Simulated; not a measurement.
# LuHg, PBE0 with spin-orbit coupling: a self-consistent calculation at fixed positions

Program: an electronic-structure code (development build), plane waves with its own PAW datasets. The cell is a known structure type with other elements put in, at an estimated volume. It was generated, and needn't be a real material.

## Input

Lengths are in Å, energies in eV and positions fractional. Keys for the starting density, mixing and convergence are left out.

```yaml
crystal:
  lattice:
    - [3.634568, 0.0, 0.0]
    - [0.0, 3.634568, 0.0]
    - [0.0, 0.0, 3.634568]
  atoms:
    - { symbol: Lu, position: [0.5, 0.5, 0.5] }
    - { symbol: Hg, position: [0.0, 0.0, 0.0] }
kpoints:
  mp_grid: { grid: [3, 3, 3], shift: [0, 0, 0] }
magnetization:
  noncollinear: true
  spin_orbit: true
scf:
  occupations: { method: fermi_dirac, width: 0.0195 }
hamiltonian:
  pseudopotentials: { kind: paw_fr }
  xc: pbe0
basis:
  ecutwfc: 420
```

## Result

The hybrid ran on the mesh above. Its free energy and density were then corrected to a 5×5×5 mesh, by adding the change that a PBE run showed between the two meshes.

- Free energy: -28561.4173 eV per cell, -14280.7087 eV per atom (its zero depends on the PAW datasets)
- Valence electrons: 45
- k-points at the start of the run: 4
- Spin: spinor wavefunctions, with every site's spin moment under 0.01 μB

Electrons near each atom are the smooth valence density's integral over a sphere (radii in Å: Lu 1.40, Hg 1.40). The spheres may overlap, only waves up to 11 Å⁻¹ are summed, and the values aren't ionic charges.

| Atom | Electrons |
|---|---|
| Lu 1 | 22.72 |
| Hg 2 | 18.76 |

Long-wave Fourier components of the smooth valence density, as its integral over the cell times exp(-iG·r), in electrons:

| h k l | d, Å | Re | Im |
|---|---|---|---|
| 0 0 1 | 3.635 | -4.48 | 0.00 |
| 0 1 0 | 3.635 | -4.48 | 0.00 |
| 1 0 0 | 3.635 | -4.48 | 0.00 |
| 0 1 1 | 2.570 | 26.2 | 0.00 |
| 0 1 -1 | 2.570 | 26.2 | 0.00 |
| 1 0 1 | 2.570 | 26.2 | 0.00 |
| 1 0 -1 | 2.570 | 26.2 | 0.00 |
| 1 1 0 | 2.570 | 26.2 | 0.00 |
| 1 -1 0 | 2.570 | 26.2 | 0.00 |
| 1 1 1 | 2.098 | -5.03 | 0.00 |
| 1 1 -1 | 2.098 | -5.03 | 0.00 |
| 1 -1 1 | 2.098 | -5.03 | 0.00 |
| 1 -1 -1 | 2.098 | -5.03 | 0.00 |
| 0 0 2 | 1.817 | 17.8 | 0.00 |

A later search on this cell and these settings reached a state 50 meV per atom lower, so the state above isn't the ground state.
